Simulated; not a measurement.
# O3VCu, PBE +U: a self-consistent calculation at fixed positions

Program: an electronic-structure code (development build), plane waves with its own PAW datasets. The cell is a slab in vacuum. It was generated, and needn't be a real material.

## Input

Lengths are in Å, energies in eV and positions fractional. Keys for the starting density, mixing and convergence are left out.

```yaml
crystal:
  lattice:
    - [5.113905, 0.0, 0.0]
    - [-2.83425, 4.52905, 0.0]
    - [0.0, 0.0, 21.37970502]
  atoms:
    - { symbol: O, position: [0.084667, 0.408098, 0.4635972] }
    - { symbol: V, position: [0.907928, 0.129006, 0.39757331] }
    - { symbol: O, position: [0.784714, 0.391304, 0.58865424] }
    - { symbol: O, position: [0.518801, 0.675496, 0.6024267] }
    - { symbol: Cu, position: [0.521635, 0.374261, 0.50412701] }
kpoints:
  mp_grid: { grid: [4, 4, 1], shift: [0.5, 0.5, 0.0] }
magnetization:
  spin_polarized: false
scf:
  occupations: { method: fermi_dirac, width: 0.0215 }
hamiltonian:
  pseudopotentials: { kind: paw }
  xc: pbe
  hubbard:
    projectors: all-electron-ortho-atomic
    sites:
      - { species: Cu, l: d, u_eff: 5.62 }
      - { species: V, l: d, u_eff: 2.09 }
efield:
  axis: 3
  dipole_correction: true
  amplitude: -0.087
basis:
  ecutwfc: 420
```

## Result

- Free energy: -11219.8894 eV per cell, -2243.9779 eV per atom (its zero depends on the PAW datasets)
- Energy extrapolated to zero smearing: -11219.8748 eV per cell
- Valence electrons: 50
- k-points at the start of the run: 8
- Spin: not polarised

Electrons near each atom are the smooth valence density's integral over a sphere (radii in Å: O 0.95, V 1.40, Cu 1.40). The spheres may overlap, only waves up to 11 Å⁻¹ are summed, and the values aren't ionic charges.

| Atom | Electrons |
|---|---|
| O 1 | 5.40 |
| V 2 | 11.75 |
| O 3 | 5.10 |
| O 4 | 5.05 |
| Cu 5 | 17.86 |

Eigenvalues of the Hubbard occupation matrices (for one spin):

- V 2 3d: 0.00 0.17 0.19 0.39 0.99
- Cu 5 3d: 0.96 0.99 0.99 1.00 1.00

Long-wave Fourier components of the smooth valence density, as its integral over the cell times exp(-iG·r), in electrons:

| h k l | d, Å | Re | Im |
|---|---|---|---|
| 0 0 1 | 21.380 | -44.8 | -1.64 |
| 0 0 2 | 10.690 | 31.4 | 2.43 |
| 0 0 3 | 7.127 | -15.6 | -2.17 |
| 0 0 4 | 5.345 | 3.48 | 1.36 |
| 1 -1 0 | 4.568 | 8.10 | 2.58 |
| 0 1 0 | 4.529 | -15.7 | -20.9 |
| 1 -1 1 | 4.467 | -1.37 | -0.72 |
| 1 -1 -1 | 4.467 | -14.3 | 0.57 |
| 0 1 1 | 4.431 | 9.86 | 12.8 |
| 0 1 -1 | 4.431 | 21.6 | 26.4 |
| 1 0 0 | 4.335 | -7.23 | 10.5 |
| 0 0 5 | 4.276 | 1.42 | -0.62 |
| 1 0 1 | 4.249 | 7.65 | -17.4 |
| 1 0 -1 | 4.249 | 8.68 | 0.28 |

This state isn't known to be the ground state.
